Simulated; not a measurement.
# Nd2Cr2As2O2, PBE: a self-consistent calculation at fixed positions

Program: an electronic-structure code (development build), plane waves with its own PAW datasets. The cell matches entry 4336804 of the Crystallography Open Database, at 1.011 times its volume per atom.

## Input

Lengths are in Å, energies in eV and positions fractional. Keys for the starting density, mixing and convergence are left out.

```yaml
crystal:
  lattice:
    - [3.984352, 0.0, 0.0]
    - [0.0, 3.984352, 0.0]
    - [0.0, 0.0, 8.908087]
  atoms:
    - { symbol: Nd, position: [0.25, 0.25, 0.1346], spin: 3.0 }
    - { symbol: Nd, position: [0.75, 0.75, 0.8654], spin: -3.0 }
    - { symbol: Cr, position: [0.75, 0.25, 0.5], spin: 3.0 }
    - { symbol: Cr, position: [0.25, 0.75, 0.5], spin: -3.0 }
    - { symbol: As, position: [0.25, 0.25, 0.6688], spin: 0.0 }
    - { symbol: As, position: [0.75, 0.75, 0.3312], spin: 0.0 }
    - { symbol: O, position: [0.75, 0.25, 0.0], spin: 0.0 }
    - { symbol: O, position: [0.25, 0.75, 0.0], spin: 0.0 }
kpoints:
  mp_grid: { grid: [5, 5, 2], shift: [0.0, 0.0, 0.0] }
magnetization:
  spin_polarized: true
  magnetic_field: 11.59
scf:
  occupations: { method: fermi_dirac }
hamiltonian:
  pseudopotentials: { kind: paw }
  xc: pbe
basis:
  ecutwfc: 420
```

## Result

- Free energy: -32273.3213 eV per cell, -4034.1652 eV per atom (its zero depends on the PAW datasets)
- Energy extrapolated to zero smearing: -32273.2151 eV per cell
- Valence electrons: 98
- k-points at the start of the run: 26 (the crystal's symmetry wasn't imposed)
- Spin: collinear
- Total spin moment of the cell: about 0.0 μB

Electrons near each atom are the smooth valence density's integral over a sphere (radii in Å: Nd 1.40, Cr 1.40, As 1.40, O 0.95). The spheres may overlap, only waves up to 11 Å⁻¹ are summed, and the values aren't ionic charges. The spin moments are the program's own, from other spheres that don't overlap.

| Atom | Electrons | Spin moment, μB |
|---|---|---|
| Nd 1 | 11.61 | 2.88 |
| Nd 2 | 11.61 | -2.88 |
| Cr 3 | 13.38 | 2.37 |
| Cr 4 | 13.38 | -2.37 |
| As 5 | 14.30 | 0.02 |
| As 6 | 14.30 | -0.02 |
| O 7 | 5.71 | -0.01 |
| O 8 | 5.71 | 0.01 |

Long-wave Fourier components of the smooth valence density, as its integral over the cell times exp(-iG·r), in electrons:

| h k l | d, Å | Re | Im |
|---|---|---|---|
| 0 0 1 | 8.908 | -12.0 | 0.00 |
| 0 0 2 | 4.454 | 18.5 | 0.00 |
| 0 1 1 | 3.637 | 7.58 | 0.00 |
| 0 1 -1 | 3.637 | -7.58 | 0.00 |
| 1 0 1 | 3.637 | 7.58 | 0.00 |
| 1 0 -1 | 3.637 | -7.58 | 0.00 |
| 0 1 2 | 2.970 | -29.9 | 0.00 |
| 0 1 -2 | 2.970 | 29.9 | 0.00 |
| 1 0 2 | 2.970 | -29.9 | 0.00 |
| 1 0 -2 | 2.970 | 29.9 | 0.00 |
| 0 0 3 | 2.969 | -0.27 | 0.00 |
| 1 1 0 | 2.817 | -4.82 | 0.00 |
| 1 -1 0 | 2.817 | 4.81 | 0.00 |
| 1 1 1 | 2.686 | -7.29 | 0.00 |

A later search on this cell and these settings reached a state 4.7 meV per atom lower, so the state above isn't the ground state. An open f shell has many self-consistent states, and a run often ends in a higher one.
